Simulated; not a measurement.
# Li2La2Ti2O8, PBEsol: a self-consistent calculation at fixed positions

Program: an electronic-structure code (development build), plane waves with its own PAW datasets. The cell is strained, with displaced atoms. It was generated, and needn't be a real material.

## Input

Lengths are in Å, energies in eV and positions fractional. Keys for the starting density, mixing and convergence are left out.

```yaml
crystal:
  lattice:
    - [3.853189, 0.00034, -0.001298]
    - [0.00034, 3.859172, -0.00294]
    - [-0.00416, -0.00942, 12.322444]
  atoms:
    - { symbol: Li, position: [0.013516, 0.993224, 0.999747] }
    - { symbol: Li, position: [0.496663, 0.486745, 0.001341] }
    - { symbol: La, position: [0.99505, 0.520117, 0.375039] }
    - { symbol: La, position: [0.479977, 0.9983, 0.621228] }
    - { symbol: Ti, position: [0.006137, 0.504936, 0.793682] }
    - { symbol: Ti, position: [0.520568, 0.010936, 0.200498] }
    - { symbol: O, position: [0.996091, 0.002316, 0.763906] }
    - { symbol: O, position: [0.499324, 0.484924, 0.762749] }
    - { symbol: O, position: [0.511791, 0.527596, 0.244029] }
    - { symbol: O, position: [0.990145, 0.007383, 0.240132] }
    - { symbol: O, position: [0.001389, 0.495926, 0.577366] }
    - { symbol: O, position: [0.514402, 0.038965, 0.416464] }
    - { symbol: O, position: [0.980886, 0.539112, 0.9319] }
    - { symbol: O, position: [0.48994, 0.981987, 0.060863] }
kpoints:
  mp_grid: { grid: [5, 5, 2], shift: [0.0, 0.0, 0.0] }
magnetization:
  spin_polarized: false
scf:
  occupations: { method: cold, width: 0.0251 }
  lower_state_search: "off"
hamiltonian:
  pseudopotentials: { kind: paw }
  xc: pbesol
basis:
  ecutwfc: 420
```

## Result

- Free energy: -22185.2830 eV per cell, -1584.6631 eV per atom (its zero depends on the PAW datasets)
- Energy extrapolated to zero smearing: -22185.2830 eV per cell
- Valence electrons: 100
- k-points at the start of the run: 26
- Spin: not polarised

Electrons near each atom are the smooth valence density's integral over a sphere (radii in Å: Li 1.40, La 1.40, Ti 1.40, O 0.95). The spheres may overlap, only waves up to 11 Å⁻¹ are summed, and the values aren't ionic charges.

| Atom | Electrons |
|---|---|
| Li 1 | 3.20 |
| Li 2 | 3.08 |
| La 3 | 8.17 |
| La 4 | 8.13 |
| Ti 5 | 12.28 |
| Ti 6 | 12.16 |
| O 7 | 5.70 |
| O 8 | 5.70 |
| O 9 | 5.70 |
| O 10 | 5.71 |
| O 11 | 5.55 |
| O 12 | 5.55 |
| O 13 | 5.76 |
| O 14 | 5.75 |

Long-wave Fourier components of the smooth valence density, as the integral over the cell of the density times exp(-iG·r), in electrons:

| h k l | d, Å | Re | Im |
|---|---|---|---|
| 0 0 1 | 12.322 | -0.20 | -0.03 |
| 0 0 2 | 6.161 | -20.3 | 0.78 |
| 0 0 3 | 4.107 | -1.92 | -0.08 |
| 0 1 0 | 3.859 | 0.09 | 0.95 |
| 1 0 0 | 3.853 | 0.10 | 1.53 |
| 0 1 -1 | 3.684 | 0.78 | 19.1 |
| 0 1 1 | 3.681 | 0.76 | -14.8 |
| 1 0 -1 | 3.678 | -2.66 | -16.7 |
| 1 0 1 | 3.677 | 2.10 | 17.3 |
| 0 1 -2 | 3.273 | 0.94 | 17.1 |
| 0 1 2 | 3.268 | 0.05 | -16.0 |
| 1 0 -2 | 3.268 | 0.48 | -17.4 |
| 1 0 2 | 3.266 | -1.57 | 15.0 |
| 0 0 4 | 3.081 | 14.3 | -1.56 |

This state isn't known to be the ground state.
